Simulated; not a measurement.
# Cu2F6K2, r2SCAN: a self-consistent calculation at fixed positions

Program: an electronic-structure code (development build), plane waves with its own PAW datasets. The cell is a known structure type with other elements put in, at an estimated volume. It was generated, and needn't be a real material.

## Input

Lengths are in Å, energies in eV and positions fractional. Keys for the starting density, mixing and convergence are left out.

```yaml
crystal:
  lattice:
    - [8.332822, 0.0, 0.0]
    - [0.0, 4.166411, 0.0]
    - [0.0, 0.0, 4.166411]
  atoms:
    - { symbol: Cu, position: [0.25, 0.5, 0.5], spin: 1.0 }
    - { symbol: Cu, position: [0.75, 0.5, 0.5], spin: 1.0 }
    - { symbol: F, position: [0.25, 0.5, 0.0] }
    - { symbol: F, position: [0.75, 0.5, 0.0] }
    - { symbol: F, position: [0.0, 0.5, 0.5] }
    - { symbol: F, position: [0.5, 0.5, 0.5] }
    - { symbol: F, position: [0.25, 0.0, 0.5] }
    - { symbol: F, position: [0.75, 0.0, 0.5] }
    - { symbol: K, position: [0.0, 0.0, 0.0] }
    - { symbol: K, position: [0.5, 0.0, 0.0] }
kpoints:
  mp_grid: { grid: [2, 4, 4], shift: [0.5, 0.0, 0.0] }
magnetization:
  spin_polarized: true
scf:
  occupations: { method: methfessel_paxton, width: 0.0195 }
hamiltonian:
  pseudopotentials: { kind: paw }
  xc: r2scan
basis:
  ecutwfc: 500
```

## Result

- Free energy: -21211.8258 eV per cell, -2121.1826 eV per atom (its zero depends on the PAW datasets)
- Energy extrapolated to zero smearing: -21211.8256 eV per cell
- Valence electrons: 98
- k-points at the start of the run: 6
- Spin: collinear
- Total spin moment of the cell: about 2.0 μB

Electrons near each atom are the smooth valence density's integral over a sphere (radii in Å: Cu 1.40, F 0.96, K 1.40). The spheres may overlap, only waves up to 11 Å⁻¹ are summed, and the values aren't ionic charges. The spin moments are the program's own, from other spheres that don't overlap.

| Atom | Electrons | Spin moment, μB |
|---|---|---|
| Cu 1 | 18.34 | 0.77 |
| Cu 2 | 18.34 | 0.77 |
| F 3 | 6.71 | 0.09 |
| F 4 | 6.71 | 0.09 |
| F 5 | 6.71 | 0.08 |
| F 6 | 6.71 | 0.08 |
| F 7 | 6.71 | 0.09 |
| F 8 | 6.71 | 0.09 |
| K 9 | 7.73 | 0.00 |
| K 10 | 7.73 | 0.00 |

Long-wave Fourier components of the smooth valence density, as the integral over the cell of the density times exp(-iG·r), in electrons:

| h k l | d, Å | Re | Im |
|---|---|---|---|
| 0 0 1 | 4.166 | -31.9 | 0.00 |
| 0 1 0 | 4.166 | -31.9 | 0.00 |
| 2 0 0 | 4.166 | -31.9 | 0.00 |
| 0 1 1 | 2.946 | 27.5 | 0.00 |
| 0 1 -1 | 2.946 | 27.5 | 0.00 |
| 2 0 1 | 2.946 | 27.5 | 0.00 |
| 2 0 -1 | 2.946 | 27.5 | 0.00 |
| 2 1 0 | 2.946 | 27.5 | 0.00 |
| 2 -1 0 | 2.946 | 27.5 | 0.00 |
| 2 1 1 | 2.405 | 10.7 | 0.00 |
| 2 1 -1 | 2.405 | 10.7 | 0.00 |
| 2 -1 1 | 2.405 | 10.7 | 0.00 |
| 2 -1 -1 | 2.405 | 10.7 | 0.00 |
| 0 0 2 | 2.083 | 54.9 | 0.00 |

This state isn't known to be the ground state.
